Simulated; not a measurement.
# La4Sb4Au4, r2SCAN: a self-consistent calculation at fixed positions

Program: an electronic-structure code (development build), plane waves with its own PAW datasets. The cell is strained, with displaced atoms. It was generated, and needn't be a real material.

## Input

Lengths are in Å, energies in eV and positions fractional. Keys for the starting density, mixing and convergence are left out.

```yaml
crystal:
  lattice:
    - [2.31289, 3.985151, 0.008284]
    - [-2.290571, 3.97226, 0.008188]
    - [0.000348, 0.034509, 16.694927]
  atoms:
    - { symbol: La, position: [0.00038, 0.007372, 0.009154] }
    - { symbol: La, position: [0.976573, 0.987395, 0.50966] }
    - { symbol: Sb, position: [0.365272, 0.306233, 0.107318] }
    - { symbol: Sb, position: [0.724083, 0.655196, 0.615582] }
    - { symbol: Sb, position: [0.35302, 0.316592, 0.383233] }
    - { symbol: Sb, position: [0.68177, 0.663093, 0.890203] }
    - { symbol: Au, position: [0.330029, 0.332809, 0.649839] }
    - { symbol: Au, position: [0.686737, 0.665376, 0.15661] }
    - { symbol: Au, position: [0.366157, 0.294848, 0.849752] }
    - { symbol: Au, position: [0.669412, 0.645323, 0.340353] }
    - { symbol: La, position: [0.047808, 0.940505, 0.245163] }
    - { symbol: La, position: [0.976257, 0.98986, 0.739169] }
kpoints:
  mp_grid: { grid: [5, 5, 1], shift: [0.0, 0.0, 0.0] }
magnetization:
  spin_polarized: false
scf:
  occupations: { method: fermi_dirac }
  lower_state_search: "off"
hamiltonian:
  pseudopotentials: { kind: paw }
  xc: r2scan
basis:
  ecutwfc: 500
```

## Result

- Free energy: -103720.8432 eV per cell, -8643.4036 eV per atom (its zero depends on the PAW datasets)
- Energy extrapolated to zero smearing: -103720.8113 eV per cell
- Valence electrons: 180
- k-points at the start of the run: 13
- Spin: not polarised

Electrons near each atom are the smooth valence density's integral over a sphere (radii in Å: La 1.40, Sb 1.40, Au 1.40). The spheres may overlap, only waves up to 11 Å⁻¹ are summed, and the values aren't ionic charges.

| Atom | Electrons |
|---|---|
| La 1 | 8.21 |
| La 2 | 8.20 |
| Sb 3 | 13.35 |
| Sb 4 | 13.46 |
| Sb 5 | 13.26 |
| Sb 6 | 13.26 |
| Au 7 | 18.11 |
| Au 8 | 18.04 |
| Au 9 | 17.97 |
| Au 10 | 18.01 |
| La 11 | 8.26 |
| La 12 | 8.25 |

Long-wave Fourier components of the smooth valence density, as its integral over the cell times exp(-iG·r), in electrons:

| h k l | d, Å | Re | Im |
|---|---|---|---|
| 0 0 1 | 16.695 | 0.78 | -0.97 |
| 0 0 2 | 8.347 | -16.7 | -4.21 |
| 0 0 3 | 5.565 | 4.10 | 4.95 |
| 0 0 4 | 4.174 | -61.1 | -2.31 |
| 1 0 0 | 3.994 | -26.0 | 6.37 |
| 1 1 0 | 3.979 | -30.6 | 5.13 |
| 0 1 0 | 3.975 | -24.1 | -1.64 |
| 1 0 1 | 3.887 | 9.38 | 2.54 |
| 1 0 -1 | 3.883 | -17.2 | -1.79 |
| 1 1 1 | 3.874 | -18.8 | -4.66 |
| 0 1 1 | 3.869 | 20.5 | 1.59 |
| 1 1 -1 | 3.867 | 17.3 | 0.81 |
| 0 1 -1 | 3.865 | -14.8 | -3.34 |
| 1 0 2 | 3.606 | 7.34 | -8.84 |

This state isn't known to be the ground state.
